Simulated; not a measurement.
# Sn7Gd3, r2SCAN: a self-consistent calculation at fixed positions

Program: an electronic-structure code (development build), plane waves with its own PAW datasets. The cell matches entry 1522912 of the Crystallography Open Database, at 1.047 times its volume per atom.

## Input

Lengths are in Å, energies in eV and positions fractional. Keys for the starting density, mixing and convergence are left out.

```yaml
crystal:
  lattice:
    - [2.26439699, 13.46355804, 0.0]
    - [2.26439699, -13.46355804, 0.0]
    - [0.0, 0.0, -4.45019482]
  atoms:
    - { symbol: Sn, position: [0.205, 0.795, 0.5] }
    - { symbol: Sn, position: [0.795, 0.205, 0.5] }
    - { symbol: Sn, position: [0.095, 0.905, 0.0] }
    - { symbol: Sn, position: [0.905, 0.095, 0.0] }
    - { symbol: Gd, position: [0.0, 0.0, 0.5] }
    - { symbol: Sn, position: [0.403, 0.597, 0.5] }
    - { symbol: Sn, position: [0.597, 0.403, 0.5] }
    - { symbol: Sn, position: [0.5, 0.5, 0.0] }
    - { symbol: Gd, position: [0.317, 0.683, 0.0] }
    - { symbol: Gd, position: [0.683, 0.317, 0.0] }
kpoints:
  mp_grid: { grid: [4, 4, 4], shift: [0.5, 0.5, 0.5] }
magnetization:
  spin_polarized: false
scf:
  occupations: { method: fermi_dirac, width: 0.0579 }
  lower_state_search: standard
hamiltonian:
  pseudopotentials: { kind: paw }
  xc: r2scan
basis:
  ecutwfc: 500
```

## Result

- Free energy: -70290.4161 eV per cell, -7029.0416 eV per atom (its zero depends on the PAW datasets)
- Energy extrapolated to zero smearing: -70290.3536 eV per cell
- Valence electrons: 152
- k-points at the start of the run: 32 (the crystal's symmetry wasn't imposed)
- Spin: not polarised

Electrons near each atom are the smooth valence density's integral over a sphere (radii in Å: Sn 1.40, Gd 1.40). The spheres may overlap, only waves up to 11 Å⁻¹ are summed, and the values aren't ionic charges.

| Atom | Electrons |
|---|---|
| Sn 1 | 12.23 |
| Sn 2 | 12.23 |
| Sn 3 | 12.22 |
| Sn 4 | 12.22 |
| Gd 5 | 15.88 |
| Sn 6 | 12.23 |
| Sn 7 | 12.23 |
| Sn 8 | 12.22 |
| Gd 9 | 15.84 |
| Gd 10 | 15.84 |

Long-wave Fourier components of the smooth valence density, as its integral over the cell times exp(-iG·r), in electrons:

| h k l | d, Å | Re | Im |
|---|---|---|---|
| 1 -1 0 | 13.464 | 4.18 | 0.00 |
| 2 -2 0 | 6.732 | -1.67 | 0.00 |
| 3 -3 0 | 4.488 | 11.6 | 0.00 |
| 0 1 0 | 4.466 | -1.99 | 0.00 |
| 1 0 0 | 4.466 | -1.98 | 0.00 |
| 0 0 1 | 4.450 | 2.90 | 0.00 |
| 1 -1 1 | 4.225 | -2.60 | 0.00 |
| 1 -1 -1 | 4.225 | -2.60 | 0.00 |
| 1 -2 0 | 4.043 | 13.1 | 0.00 |
| 2 -1 0 | 4.043 | 13.1 | 0.00 |
| 2 -2 1 | 3.712 | -13.0 | 0.00 |
| 2 -2 -1 | 3.712 | -13.0 | 0.00 |
| 2 -3 0 | 3.466 | 0.71 | 0.00 |
| 3 -2 0 | 3.466 | 0.71 | 0.00 |

This state isn't known to be the ground state.
